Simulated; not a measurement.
# Ca2O4H4, PBE: a self-consistent calculation at fixed positions

Program: an electronic-structure code (development build), plane waves with its own PAW datasets. The cell is strained, with displaced atoms. It was generated, and needn't be a real material.

## Input

Lengths are in Å, energies in eV and positions fractional. Keys for the starting density, mixing and convergence are left out.

```yaml
crystal:
  lattice:
    - [1.820579, 3.119942, -5.045247]
    - [-3.603013, 0.019951, 0.02661]
    - [1.747867, 3.113563, 5.014594]
  atoms:
    - { symbol: Ca, position: [0.99979, 0.001532, 0.991702] }
    - { symbol: Ca, position: [0.492354, 0.995337, 0.496892] }
    - { symbol: O, position: [0.460848, 0.345461, 0.211143] }
    - { symbol: O, position: [0.962548, 0.321239, 0.701928] }
    - { symbol: O, position: [0.045815, 0.681559, 0.303078] }
    - { symbol: O, position: [0.534907, 0.658791, 0.789878] }
    - { symbol: H, position: [0.048719, 0.322916, 0.601688] }
    - { symbol: H, position: [0.552764, 0.318032, 0.093787] }
    - { symbol: H, position: [0.442281, 0.668938, 0.89147] }
    - { symbol: H, position: [0.947764, 0.665614, 0.39054] }
kpoints:
  mp_grid: { grid: [4, 6, 4], shift: [0.5, 0.0, 0.0] }
magnetization:
  spin_polarized: false
scf:
  occupations: { method: cold, width: 0.2679 }
  lower_state_search: "off"
hamiltonian:
  pseudopotentials: { kind: paw }
  xc: pbe
basis:
  ecutwfc: 420
```

## Result

- Free energy: -5975.4016 eV per cell, -597.5402 eV per atom (its zero depends on the PAW datasets)
- Energy extrapolated to zero smearing: -5975.4016 eV per cell
- Valence electrons: 48
- k-points at the start of the run: 48
- Spin: not polarised

Electrons near each atom are the smooth valence density's integral over a sphere (radii in Å: Ca 1.40, O 0.95, H 0.66). The spheres may overlap, only waves up to 11 Å⁻¹ are summed, and the values aren't ionic charges.

| Atom | Electrons |
|---|---|
| Ca 1 | 8.45 |
| Ca 2 | 8.49 |
| O 3 | 5.75 |
| O 4 | 5.86 |
| O 5 | 5.86 |
| O 6 | 5.82 |
| H 7 | 1.13 |
| H 8 | 0.85 |
| H 9 | 1.03 |
| H 10 | 1.14 |

Long-wave Fourier components of the smooth valence density, as its integral over the cell times exp(-iG·r), in electrons:

| h k l | d, Å | Re | Im |
|---|---|---|---|
| 1 0 0 | 5.314 | -0.05 | -0.81 |
| 0 0 1 | 5.307 | -0.77 | 0.33 |
| 1 0 -1 | 5.029 | 11.8 | -0.10 |
| 1 -1 0 | 3.408 | 0.78 | 0.27 |
| 0 1 -1 | 3.376 | -0.60 | -0.55 |
| 0 1 0 | 3.137 | 1.55 | 0.20 |
| 1 0 1 | 3.127 | 1.03 | 0.81 |
| 1 -1 1 | 3.107 | 1.19 | 0.65 |
| 2 0 -1 | 2.957 | -0.10 | -0.86 |
| 1 0 -2 | 2.953 | 0.19 | -0.47 |
| 1 -1 -1 | 2.676 | 26.5 | -0.09 |
| 2 -1 0 | 2.659 | -3.64 | 0.40 |
| 2 0 0 | 2.657 | 26.3 | 0.34 |
| 0 0 2 | 2.654 | -3.51 | 1.02 |

This state isn't known to be the ground state.
